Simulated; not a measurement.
# O2, a composed functional: a self-consistent calculation at fixed positions

Program: an electronic-structure code (development build), plane waves with its own PAW datasets. The system is an isolated atom, molecule or cluster in a periodic box.

## Input

Lengths are in Å, energies in eV and positions fractional. Keys for the starting density, mixing and convergence are left out.

```yaml
crystal:
  lattice:
    - [11.576693, 0.0, 0.0]
    - [0.0, 9.556386, 0.0]
    - [0.0, 0.0, 10.384427]
  atoms:
    - { symbol: O, position: [0.163718, 0.582206, 0.926448] }
    - { symbol: O, position: [0.167975, 0.702411, 0.921171] }
kpoints:
  mp_grid: { grid: [1, 1, 1], shift: [0.0, 0.0, 0.0] }
magnetization:
  spin_polarized: false
scf:
  occupations: { method: fermi_dirac }
  lower_state_search: "off"
hamiltonian:
  pseudopotentials: { kind: paw }
  xc: { exchange: { b88: 0.15, slater: 0.85 }, correlation: lyp }
basis:
  ecutwfc: 420
```

## Result

- Free energy: -1095.8636 eV per cell, -547.9318 eV per atom (its zero depends on the PAW datasets)
- Energy extrapolated to zero smearing: -1095.7249 eV per cell
- Valence electrons: 12
- k-points at the start of the run: 1
- Spin: not polarised

Electrons near each atom are the smooth valence density's integral over a sphere (radii in Å: O 0.95). The spheres may overlap, only waves up to 11 Å⁻¹ are summed, and the values aren't ionic charges.

| Atom | Electrons |
|---|---|
| O 1 | 6.07 |
| O 2 | 6.07 |

Long-wave Fourier components of the smooth valence density, as its integral over the cell times exp(-iG·r), in electrons:

| h k l | d, Å | Re | Im |
|---|---|---|---|
| 1 0 0 | 11.577 | 5.90 | -10.1 |
| 0 0 1 | 10.384 | 10.3 | 5.35 |
| 0 1 0 | 9.556 | -6.70 | 8.35 |
| 1 0 1 | 7.730 | 9.58 | -6.05 |
| 1 0 -1 | 7.730 | 0.57 | -11.3 |
| 1 1 0 | 7.370 | 3.71 | 9.70 |
| 1 -1 0 | 7.370 | -10.4 | 1.55 |
| 0 1 1 | 7.032 | -9.56 | 4.22 |
| 0 1 -1 | 7.032 | -2.03 | 10.1 |
| 1 1 1 | 6.010 | -1.15 | 10.1 |
| 1 1 -1 | 6.010 | 7.47 | 6.64 |
| 1 -1 1 | 6.010 | -9.56 | -3.28 |
| 1 -1 -1 | 6.010 | -8.30 | 6.01 |
| 2 0 0 | 5.788 | -5.32 | -9.45 |

This state isn't known to be the ground state.
